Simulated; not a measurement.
# Mg4Co8, r2SCAN: a self-consistent calculation at fixed positions

Program: an electronic-structure code (development build), plane waves with its own PAW datasets. The cell is a known structure type with other elements put in, then strained and with its atoms displaced. It was generated, and needn't be a real material.

## Input

Lengths are in Å, energies in eV and positions fractional. Keys for the starting density, mixing and convergence are left out.

```yaml
crystal:
  lattice:
    - [2.450919, 4.195452, 0.046007]
    - [-2.567481, 4.262749, 0.035539]
    - [0.017236, 0.077523, 7.795331]
  atoms:
    - { symbol: Mg, position: [0.362737, 0.320109, 0.067947] }
    - { symbol: Mg, position: [0.662488, 0.680448, 0.572731] }
    - { symbol: Mg, position: [0.329398, 0.339921, 0.437438] }
    - { symbol: Mg, position: [0.653409, 0.660283, 0.931701] }
    - { symbol: Co, position: [0.998939, 0.00832, 0.002919] }
    - { symbol: Co, position: [0.019333, 0.991551, 0.48865] }
    - { symbol: Co, position: [0.338257, 0.814075, 0.261578] }
    - { symbol: Co, position: [0.181318, 0.163017, 0.74598] }
    - { symbol: Co, position: [0.829738, 0.33561, 0.253201] }
    - { symbol: Co, position: [0.656195, 0.191447, 0.747208] }
    - { symbol: Co, position: [0.832875, 0.828481, 0.248733] }
    - { symbol: Co, position: [0.156218, 0.663136, 0.749842] }
kpoints:
  mp_grid: { grid: [4, 4, 3], shift: [0.5, 0.0, 0.5] }
magnetization:
  spin_polarized: false
scf:
  occupations: { method: gaussian, width: 0.1198 }
  lower_state_search: "off"
hamiltonian:
  pseudopotentials: { kind: paw }
  xc: r2scan
basis:
  ecutwfc: 500
```

## Result

- Free energy: -48753.8213 eV per cell, -4062.8184 eV per atom (its zero depends on the PAW datasets)
- Energy extrapolated to zero smearing: -48753.7517 eV per cell
- Valence electrons: 176
- k-points at the start of the run: 24
- Spin: not polarised

Electrons near each atom are the smooth valence density's integral over a sphere (radii in Å: Mg 1.40, Co 1.39). The spheres may overlap, only waves up to 11 Å⁻¹ are summed, and the values aren't ionic charges.

| Atom | Electrons |
|---|---|
| Mg 1 | 9.02 |
| Mg 2 | 9.03 |
| Mg 3 | 9.03 |
| Mg 4 | 9.00 |
| Co 5 | 16.80 |
| Co 6 | 16.92 |
| Co 7 | 16.90 |
| Co 8 | 16.82 |
| Co 9 | 16.83 |
| Co 10 | 16.81 |
| Co 11 | 16.83 |
| Co 12 | 16.79 |

Long-wave Fourier components of the smooth valence density, as its integral over the cell times exp(-iG·r), in electrons:

| h k l | d, Å | Re | Im |
|---|---|---|---|
| 0 0 1 | 7.794 | -2.06 | -0.84 |
| 0 1 0 | 4.367 | 23.8 | 0.16 |
| 1 0 0 | 4.264 | 23.4 | -1.57 |
| 1 1 0 | 4.227 | 28.3 | -0.45 |
| 0 0 2 | 3.897 | -35.6 | 1.99 |
| 0 1 1 | 3.820 | 14.4 | -3.61 |
| 0 1 -1 | 3.800 | -15.3 | -0.89 |
| 1 0 1 | 3.763 | 13.3 | 1.58 |
| 1 1 1 | 3.747 | -11.6 | -2.18 |
| 1 0 -1 | 3.719 | -15.3 | 5.26 |
| 1 1 -1 | 3.686 | 13.6 | 4.24 |
| 0 1 2 | 2.917 | 4.90 | -0.31 |
| 0 1 -2 | 2.899 | 9.15 | -0.94 |
| 1 0 2 | 2.897 | 5.51 | -0.39 |

This state isn't known to be the ground state.
